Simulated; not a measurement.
# Mg4Ce4, PBE: a self-consistent calculation at fixed positions

Program: an electronic-structure code (development build), plane waves with its own PAW datasets. The cell is strained, with displaced atoms. It was generated, and needn't be a real material.

## Input

Lengths are in Å, energies in eV and positions fractional. Keys for the starting density, mixing and convergence are left out.

```yaml
crystal:
  lattice:
    - [7.742489, -0.014038, -0.138125]
    - [-0.014038, 7.865662, -0.069385]
    - [-0.069062, -0.034693, 3.904389]
  atoms:
    - { symbol: Mg, position: [0.981536, 0.009674, 0.995745] }
    - { symbol: Mg, position: [0.982111, 0.488437, 0.935953] }
    - { symbol: Mg, position: [0.500588, 0.016146, 0.024574] }
    - { symbol: Mg, position: [0.501657, 0.47306, 0.016326] }
    - { symbol: Ce, position: [0.260142, 0.234601, 0.464438] }
    - { symbol: Ce, position: [0.251038, 0.743942, 0.521558] }
    - { symbol: Ce, position: [0.750676, 0.245456, 0.486126] }
    - { symbol: Ce, position: [0.761189, 0.751932, 0.464801] }
kpoints:
  mp_grid: { grid: [3, 3, 5], shift: [0.5, 0.5, 0.0] }
magnetization:
  spin_polarized: false
scf:
  occupations: { method: fermi_dirac }
  lower_state_search: "off"
hamiltonian:
  pseudopotentials: { kind: paw }
  xc: pbe
basis:
  ecutwfc: 420
```

## Result

- Free energy: -33996.7642 eV per cell, -4249.5955 eV per atom (its zero depends on the PAW datasets)
- Energy extrapolated to zero smearing: -33996.2241 eV per cell
- Valence electrons: 88
- k-points at the start of the run: 23
- Spin: not polarised

Electrons near each atom are the smooth valence density's integral over a sphere (radii in Å: Mg 1.40, Ce 1.40). The spheres may overlap, only waves up to 11 Å⁻¹ are summed, and the values aren't ionic charges.

| Atom | Electrons |
|---|---|
| Mg 1 | 8.96 |
| Mg 2 | 8.94 |
| Mg 3 | 8.97 |
| Mg 4 | 8.94 |
| Ce 5 | 9.32 |
| Ce 6 | 9.27 |
| Ce 7 | 9.35 |
| Ce 8 | 9.30 |

Long-wave Fourier components of the smooth valence density, as its integral over the cell times exp(-iG·r), in electrons:

| h k l | d, Å | Re | Im |
|---|---|---|---|
| 0 1 0 | 7.865 | 1.12 | -3.76 |
| 1 0 0 | 7.739 | -0.07 | 2.28 |
| 1 -1 0 | 5.527 | -0.35 | -2.49 |
| 1 1 0 | 5.505 | 0.10 | 2.12 |
| 0 2 0 | 3.932 | 4.91 | -0.77 |
| 0 0 1 | 3.902 | 5.29 | -1.30 |
| 2 0 0 | 3.869 | 5.51 | 5.27 |
| 1 0 -1 | 3.535 | -1.52 | -3.41 |
| 0 1 -1 | 3.521 | 1.40 | 0.38 |
| 1 -2 0 | 3.511 | 1.71 | 2.43 |
| 1 2 0 | 3.500 | -1.06 | 0.97 |
| 2 -1 0 | 3.478 | -0.59 | 3.26 |
| 0 1 1 | 3.471 | -1.21 | -6.32 |
| 2 1 0 | 3.466 | -0.39 | -2.79 |

This state isn't known to be the ground state.
